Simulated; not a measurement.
# Re2I2Cl2, LDA +U: a self-consistent calculation at fixed positions

Program: an electronic-structure code (development build), plane waves with its own PAW datasets. The cell is a known structure type with other elements put in, at an estimated volume. It was generated, and needn't be a real material.

## Input

Lengths are in Å, energies in eV and positions fractional. Keys for the starting density, mixing and convergence are left out.

```yaml
crystal:
  lattice:
    - [4.4384052, 0.0, 0.0]
    - [0.0, 4.4384052, 0.0]
    - [0.0, 0.0, 7.81531184]
  atoms:
    - { symbol: Re, position: [0.0, 0.5, 0.2] }
    - { symbol: Re, position: [0.5, 0.0, 0.8] }
    - { symbol: I, position: [0.0, 0.0, 0.0] }
    - { symbol: I, position: [0.5, 0.5, 0.0] }
    - { symbol: Cl, position: [0.0, 0.5, 0.65] }
    - { symbol: Cl, position: [0.5, 0.0, 0.35] }
kpoints:
  mp_grid: { grid: [4, 4, 3], shift: [0.5, 0.5, 0.0] }
magnetization:
  spin_polarized: true
scf:
  occupations: { method: fermi_dirac }
hamiltonian:
  pseudopotentials: { kind: paw }
  xc: lda
  hubbard:
    projectors: all-electron-ortho-atomic
    sites:
      - { species: Re, l: d, u_eff: 3.06 }
      - { species: Cl, l: p, u_eff: 0.0 }
    v: [{ species: [Re, Cl], l: [d, p], v: 1.42, r_cut: 4.02 }]
basis:
  ecutwfc: 420
```

## Result

- Free energy: -38001.1963 eV per cell, -6333.5327 eV per atom (its zero depends on the PAW datasets)
- Energy extrapolated to zero smearing: -38001.1649 eV per cell
- Valence electrons: 78
- k-points at the start of the run: 24 (the crystal's symmetry wasn't imposed)
- Spin: collinear
- Total spin moment of the cell: about 2.0 μB

Electrons near each atom are the smooth valence density's integral over a sphere (radii in Å: Re 1.40, I 1.40, Cl 1.28). The spheres may overlap, only waves up to 11 Å⁻¹ are summed, and the values aren't ionic charges. The spin moments are the program's own, from other spheres that don't overlap.

| Atom | Electrons | Spin moment, μB |
|---|---|---|
| Re 1 | 13.43 | 0.91 |
| Re 2 | 13.43 | 0.91 |
| I 3 | 15.24 | -0.10 |
| I 4 | 15.24 | -0.10 |
| Cl 5 | 6.04 | -0.04 |
| Cl 6 | 6.04 | -0.04 |

Long-wave Fourier components of the smooth valence density, as its integral over the cell times exp(-iG·r), in electrons:

| h k l | d, Å | Re | Im |
|---|---|---|---|
| 0 0 1 | 7.815 | 31.8 | 0.00 |
| 0 0 2 | 3.908 | 4.91 | 0.00 |
| 0 1 1 | 3.859 | 0.00 | 11.8 |
| 0 1 -1 | 3.859 | 0.00 | -11.8 |
| 1 0 1 | 3.859 | 0.00 | -11.8 |
| 1 0 -1 | 3.859 | 0.00 | 11.8 |
| 1 1 0 | 3.138 | -3.84 | 0.00 |
| 1 -1 0 | 3.138 | -3.84 | 0.00 |
| 0 1 2 | 2.933 | 0.00 | 16.3 |
| 0 1 -2 | 2.933 | 0.00 | -16.3 |
| 1 0 2 | 2.933 | 0.00 | -16.3 |
| 1 0 -2 | 2.933 | 0.00 | 16.3 |
| 1 1 1 | 2.912 | 18.3 | -0.02 |
| 1 1 -1 | 2.912 | 18.3 | 0.02 |

This state isn't known to be the ground state.
